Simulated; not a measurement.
# Bi2Au2Se2, PBE: a self-consistent calculation at fixed positions

Program: an electronic-structure code (development build), plane waves with its own PAW datasets. The cell is a known structure type with other elements put in, then strained and with its atoms displaced. It was generated, and needn't be a real material.

## Input

Lengths are in Å, energies in eV and positions fractional. Keys for the starting density, mixing and convergence are left out.

```yaml
crystal:
  lattice:
    - [5.757691, -0.039731, -0.126339]
    - [-0.034076, 4.894366, -0.108071]
    - [-0.145886, -0.145502, 6.305313]
  atoms:
    - { symbol: Bi, position: [0.244711, 0.507068, 0.64577] }
    - { symbol: Bi, position: [0.771619, 0.51039, 0.317814] }
    - { symbol: Au, position: [0.944183, 0.959625, 0.957198] }
    - { symbol: Au, position: [0.537595, 0.962429, 0.025673] }
    - { symbol: Se, position: [0.24167, 0.992054, 0.292616] }
    - { symbol: Se, position: [0.781745, 0.023448, 0.663026] }
kpoints:
  mp_grid: { grid: [3, 4, 3], shift: [0.5, 0.0, 0.5] }
magnetization:
  spin_polarized: false
scf:
  occupations: { method: fermi_dirac }
  lower_state_search: "off"
hamiltonian:
  pseudopotentials: { kind: paw }
  xc: pbe
basis:
  ecutwfc: 420
```

## Result

- Free energy: -62027.3298 eV per cell, -10337.8883 eV per atom (its zero depends on the PAW datasets)
- Energy extrapolated to zero smearing: -62027.2711 eV per cell
- Valence electrons: 100
- k-points at the start of the run: 19
- Spin: not polarised

Electrons near each atom are the smooth valence density's integral over a sphere (radii in Å: Bi 1.40, Au 1.40, Se 1.40). The spheres may overlap, only waves up to 11 Å⁻¹ are summed, and the values aren't ionic charges.

| Atom | Electrons |
|---|---|
| Bi 1 | 12.58 |
| Bi 2 | 12.61 |
| Au 3 | 18.28 |
| Au 4 | 17.95 |
| Se 5 | 14.93 |
| Se 6 | 15.44 |

Long-wave Fourier components of the smooth valence density, as its integral over the cell times exp(-iG·r), in electrons:

| h k l | d, Å | Re | Im |
|---|---|---|---|
| 0 0 1 | 6.296 | 8.62 | -1.33 |
| 1 0 0 | 5.753 | 5.03 | 9.15 |
| 0 1 0 | 4.890 | 34.6 | 7.51 |
| 1 0 -1 | 4.346 | 3.20 | 0.72 |
| 1 0 1 | 4.154 | -9.58 | 13.6 |
| 0 1 -1 | 3.950 | 25.2 | 5.83 |
| 0 1 1 | 3.779 | 28.4 | 7.86 |
| 1 -1 0 | 3.755 | 0.65 | 7.59 |
| 1 1 0 | 3.698 | 1.10 | 7.28 |
| 1 1 -1 | 3.281 | 32.3 | -6.06 |
| 1 -1 1 | 3.232 | -33.0 | 7.83 |
| 1 -1 -1 | 3.217 | 35.5 | -3.30 |
| 0 0 2 | 3.148 | -0.24 | -3.61 |
| 1 1 1 | 3.103 | -38.9 | 10.7 |

This state isn't known to be the ground state.
